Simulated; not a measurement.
# Hg2Bi2Ba2, PBEsol: a self-consistent calculation at fixed positions

Program: an electronic-structure code (development build), plane waves with its own PAW datasets. The cell is a known structure type with other elements put in, then strained and with its atoms displaced. It was generated, and needn't be a real material.

## Input

Lengths are in Å, energies in eV and positions fractional. Keys for the starting density, mixing and convergence are left out.

```yaml
crystal:
  lattice:
    - [4.95073, -0.076839, 0.167578]
    - [-2.54191, 4.116988, -0.021486]
    - [0.33466, 0.143669, 9.849544]
  atoms:
    - { symbol: Hg, position: [0.317011, 0.657201, 0.763544] }
    - { symbol: Hg, position: [0.694359, 0.348186, 0.249607] }
    - { symbol: Bi, position: [0.339024, 0.659391, 0.251269] }
    - { symbol: Bi, position: [0.691304, 0.357967, 0.749513] }
    - { symbol: Ba, position: [0.952789, 0.96226, 0.01378] }
    - { symbol: Ba, position: [0.990125, 0.01088, 0.487383] }
kpoints:
  mp_grid: { grid: [4, 5, 2], shift: [0.0, 0.0, 0.5] }
magnetization:
  spin_polarized: false
scf:
  occupations: { method: fermi_dirac, width: 0.0457 }
  lower_state_search: "off"
hamiltonian:
  pseudopotentials: { kind: paw }
  xc: pbesol
basis:
  ecutwfc: 420
```

## Result

- Free energy: -63548.2950 eV per cell, -10591.3825 eV per atom (its zero depends on the PAW datasets)
- Energy extrapolated to zero smearing: -63548.2803 eV per cell
- Valence electrons: 90
- k-points at the start of the run: 20
- Spin: not polarised

Electrons near each atom are the smooth valence density's integral over a sphere (radii in Å: Hg 1.40, Bi 1.40, Ba 1.40). The spheres may overlap, only waves up to 11 Å⁻¹ are summed, and the values aren't ionic charges.

| Atom | Electrons |
|---|---|
| Hg 1 | 18.71 |
| Hg 2 | 18.75 |
| Bi 3 | 13.04 |
| Bi 4 | 12.99 |
| Ba 5 | 7.37 |
| Ba 6 | 7.36 |

Long-wave Fourier components of the smooth valence density, as its integral over the cell times exp(-iG·r), in electrons:

| h k l | d, Å | Re | Im |
|---|---|---|---|
| 0 0 1 | 9.829 | 1.51 | -1.54 |
| 0 0 2 | 4.915 | -43.4 | 2.76 |
| 1 -1 0 | 4.289 | -16.1 | 1.79 |
| 1 0 0 | 4.164 | -10.4 | 3.24 |
| 0 1 0 | 4.076 | -19.0 | 1.84 |
| 1 -1 1 | 3.994 | -7.64 | -0.45 |
| 1 0 1 | 3.940 | 9.21 | 0.00 |
| 1 -1 -1 | 3.870 | 6.41 | 1.71 |
| 0 1 1 | 3.807 | -8.98 | 1.24 |
| 1 0 -1 | 3.736 | -10.5 | 0.08 |
| 0 1 -1 | 3.724 | 7.42 | 3.60 |
| 1 -1 2 | 3.302 | 28.4 | -0.97 |
| 1 0 2 | 3.299 | 28.0 | -0.85 |
| 0 0 3 | 3.276 | -3.21 | -1.51 |

This state isn't known to be the ground state.
